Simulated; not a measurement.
# Mn2As2Hg, a composed functional: a self-consistent calculation at fixed positions

Program: an electronic-structure code (development build), plane waves with its own PAW datasets. The cell is a known structure type with other elements put in, at an estimated volume. It was generated, and needn't be a real material.

## Input

Lengths are in Å, energies in eV and positions fractional. Keys for the starting density, mixing and convergence are left out.

```yaml
crystal:
  lattice:
    - [4.26035, 0.0, 0.0]
    - [-2.130175, 3.689573, 0.0]
    - [0.0, 0.0, 6.830696]
  atoms:
    - { symbol: Mn, position: [0.3333, 0.6667, 0.36944] }
    - { symbol: Mn, position: [0.6667, 0.3333, 0.63056] }
    - { symbol: As, position: [0.3333, 0.6667, 0.76793] }
    - { symbol: As, position: [0.6667, 0.3333, 0.23207] }
    - { symbol: Hg, position: [0.0, 0.0, 0.0] }
kpoints:
  mp_grid: { grid: [5, 5, 3], shift: [0.0, 0.0, 0.5] }
magnetization:
  spin_polarized: false
scf:
  occupations: { method: fermi_dirac }
  lower_state_search: "off"
hamiltonian:
  pseudopotentials: { kind: paw }
  xc: { exchange: r2scan, correlation: pbe }
basis:
  ecutwfc: 500
```

## Result

- Free energy: -31355.7404 eV per cell, -6271.1481 eV per atom (its zero depends on the PAW datasets)
- Energy extrapolated to zero smearing: -31355.5798 eV per cell
- Valence electrons: 80
- k-points at the start of the run: 24
- Spin: not polarised

Electrons near each atom are the smooth valence density's integral over a sphere (radii in Å: Mn 1.40, As 1.40, Hg 1.40). The spheres may overlap, only waves up to 11 Å⁻¹ are summed, and the values aren't ionic charges.

| Atom | Electrons |
|---|---|
| Mn 1 | 14.08 |
| Mn 2 | 14.08 |
| As 3 | 14.03 |
| As 4 | 14.03 |
| Hg 5 | 18.47 |

Long-wave Fourier components of the smooth valence density, as its integral over the cell times exp(-iG·r), in electrons:

| h k l | d, Å | Re | Im |
|---|---|---|---|
| 0 0 1 | 6.831 | 2.26 | 0.00 |
| 1 0 0 | 3.690 | -8.41 | 0.00 |
| 0 1 0 | 3.690 | -8.41 | 0.00 |
| 1 -1 0 | 3.690 | -8.44 | 0.00 |
| 0 0 2 | 3.415 | -8.92 | 0.00 |
| 1 0 1 | 3.246 | 24.0 | 0.00 |
| 1 0 -1 | 3.246 | 15.0 | 0.00 |
| 0 1 1 | 3.246 | 15.0 | 0.00 |
| 0 1 -1 | 3.246 | 24.0 | 0.00 |
| 1 -1 1 | 3.246 | 15.1 | 0.00 |
| 1 -1 -1 | 3.246 | 24.0 | 0.00 |
| 1 0 2 | 2.506 | 38.9 | 0.00 |
| 1 0 -2 | 2.506 | 0.55 | 0.00 |
| 0 1 2 | 2.506 | 0.55 | 0.00 |

This state isn't known to be the ground state.
